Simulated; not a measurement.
# Mg4Pb4Li8, PBE: a self-consistent calculation at fixed positions

Program: an electronic-structure code (development build), plane waves with its own PAW datasets. The cell is strained, with displaced atoms. It was generated, and needn't be a real material.

## Input

Lengths are in Å, energies in eV and positions fractional. Keys for the starting density, mixing and convergence are left out.

```yaml
crystal:
  lattice:
    - [-6.808259, -0.000982, -0.000436]
    - [0.000436, -0.00139, 6.80471]
    - [3.40533, 6.813027, 3.401183]
  atoms:
    - { symbol: Mg, position: [0.005518, 0.011415, 0.9968] }
    - { symbol: Mg, position: [0.523798, 0.519251, 0.023453] }
    - { symbol: Mg, position: [0.788706, 0.736447, 0.520004] }
    - { symbol: Mg, position: [0.209446, 0.251596, 0.476823] }
    - { symbol: Pb, position: [0.737391, 0.218654, 0.523465] }
    - { symbol: Pb, position: [0.261417, 0.732, 0.516521] }
    - { symbol: Pb, position: [0.974371, 0.504191, 0.977266] }
    - { symbol: Pb, position: [0.488909, 0.006043, 0.981867] }
    - { symbol: Li, position: [0.882797, 0.119685, 0.246545] }
    - { symbol: Li, position: [0.379678, 0.590695, 0.262807] }
    - { symbol: Li, position: [0.623717, 0.906061, 0.743062] }
    - { symbol: Li, position: [0.083017, 0.391036, 0.719718] }
    - { symbol: Li, position: [0.599379, 0.389634, 0.739865] }
    - { symbol: Li, position: [0.09453, 0.860479, 0.727299] }
    - { symbol: Li, position: [0.874333, 0.630139, 0.263159] }
    - { symbol: Li, position: [0.379602, 0.107182, 0.266252] }
kpoints:
  mp_grid: { grid: [3, 3, 3], shift: [0.0, 0.0, 0.0] }
magnetization:
  spin_polarized: false
scf:
  occupations: { method: fermi_dirac }
  lower_state_search: "off"
hamiltonian:
  pseudopotentials: { kind: paw }
  xc: pbe
basis:
  ecutwfc: 420
```

## Result

- Free energy: -56961.7916 eV per cell, -3560.1120 eV per atom (its zero depends on the PAW datasets)
- Energy extrapolated to zero smearing: -56961.7375 eV per cell
- Valence electrons: 120
- k-points at the start of the run: 14
- Spin: not polarised

Electrons near each atom are the smooth valence density's integral over a sphere (radii in Å: Mg 1.40, Pb 1.40, Li 1.40). The spheres may overlap, only waves up to 11 Å⁻¹ are summed, and the values aren't ionic charges.

| Atom | Electrons |
|---|---|
| Mg 1 | 8.80 |
| Mg 2 | 8.81 |
| Mg 3 | 8.89 |
| Mg 4 | 8.82 |
| Pb 5 | 12.16 |
| Pb 6 | 12.13 |
| Pb 7 | 12.12 |
| Pb 8 | 12.09 |
| Li 9 | 2.70 |
| Li 10 | 2.68 |
| Li 11 | 2.84 |
| Li 12 | 2.78 |
| Li 13 | 2.77 |
| Li 14 | 2.80 |
| Li 15 | 2.71 |
| Li 16 | 2.67 |

Long-wave Fourier components of the smooth valence density, as the integral over the cell of the density times exp(-iG·r), in electrons:

| h k l | d, Å | Re | Im |
|---|---|---|---|
| 0 0 1 | 6.813 | -1.73 | 4.81 |
| 1 0 -1 | 6.091 | 0.55 | 0.66 |
| 1 0 0 | 6.090 | 3.01 | 2.72 |
| 0 1 0 | 6.089 | -0.05 | 0.47 |
| 0 1 1 | 6.087 | -1.60 | 1.13 |
| 1 -1 -1 | 4.813 | 0.15 | 2.16 |
| 1 1 0 | 4.813 | -0.37 | -1.11 |
| 1 1 -1 | 3.932 | -4.91 | -5.97 |
| 1 -1 0 | 3.931 | -6.87 | -0.51 |
| 1 -1 -2 | 3.931 | -7.37 | 1.35 |
| 1 1 1 | 3.930 | -7.92 | -7.80 |
| 1 0 -2 | 3.779 | -2.44 | -1.37 |
| 0 1 -1 | 3.779 | 2.17 | -0.95 |
| 1 0 1 | 3.778 | -5.52 | 3.76 |

This state isn't known to be the ground state.
